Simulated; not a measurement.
# OsBa2H, a composed functional: a self-consistent calculation at fixed positions

Program: an electronic-structure code (development build), plane waves with its own PAW datasets. The cell is a known structure type with other elements put in, at an estimated volume. It was generated, and needn't be a real material.

## Input

Lengths are in Å, energies in eV and positions fractional. Keys for the starting density, mixing and convergence are left out.

```yaml
crystal:
  lattice:
    - [4.10549347, 0.0, 0.0]
    - [-2.05274674, 3.55546373, 0.0]
    - [0.0, -2.37030615, 6.96587878]
  atoms:
    - { symbol: Os, position: [0.5, 0.0, 0.5], spin: 2.0 }
    - { symbol: Ba, position: [0.24004, 0.48008, 0.72012] }
    - { symbol: Ba, position: [0.75996, 0.51992, 0.27988] }
    - { symbol: H, position: [0.0, 0.0, 0.0] }
kpoints:
  mp_grid: { grid: [5, 5, 3], shift: [0, 0, 0] }
magnetization:
  spin_polarized: true
scf:
  occupations: { method: fermi_dirac, width: 0.0731 }
hamiltonian:
  pseudopotentials: { kind: paw }
  xc:
    exchange: hjs_pbesol
    correlation: pbesol
    exx: { coeff: 0.23, omega: 0.167 }
basis:
  ecutwfc: 420
```

## Result

- Free energy: -23073.2894 eV per cell, -5768.3224 eV per atom (its zero depends on the PAW datasets)
- Energy extrapolated to zero smearing: -23073.2856 eV per cell
- Valence electrons: 37
- k-points at the start of the run: 24
- Spin: collinear
- Total spin moment of the cell: about 1.0 μB

Electrons near each atom are the smooth valence density's integral over a sphere (radii in Å: Os 1.40, Ba 1.40, H 0.66). The spheres may overlap, only waves up to 11 Å⁻¹ are summed, and the values aren't ionic charges. The spin moments are the program's own, from other spheres that don't overlap.

| Atom | Electrons | Spin moment, μB |
|---|---|---|
| Os 1 | 15.16 | 0.85 |
| Ba 2 | 7.58 | 0.03 |
| Ba 3 | 7.58 | 0.03 |
| H 4 | 0.57 | 0.02 |

Long-wave Fourier components of the smooth valence density, as its integral over the cell times exp(-iG·r), in electrons:

| h k l | d, Å | Re | Im |
|---|---|---|---|
| 0 0 1 | 6.966 | -16.5 | 0.00 |
| 0 1 -1 | 3.505 | -9.26 | 0.00 |
| 1 -1 0 | 3.505 | -9.17 | 0.00 |
| 1 0 0 | 3.505 | -9.17 | 0.00 |
| 0 0 2 | 3.483 | 3.31 | 0.00 |
| 0 1 0 | 3.366 | 2.90 | 0.00 |
| 1 0 -1 | 3.366 | 2.89 | 0.00 |
| 1 -1 1 | 3.366 | 2.89 | 0.00 |
| 0 1 -2 | 2.939 | 16.4 | 0.00 |
| 1 0 1 | 2.939 | 16.2 | 0.00 |
| 1 -1 -1 | 2.939 | 16.2 | 0.00 |
| 1 -1 2 | 2.708 | -5.86 | 0.00 |
| 0 1 1 | 2.708 | -5.79 | 0.00 |
| 1 0 -2 | 2.708 | -5.86 | 0.00 |

This state isn't known to be the ground state.
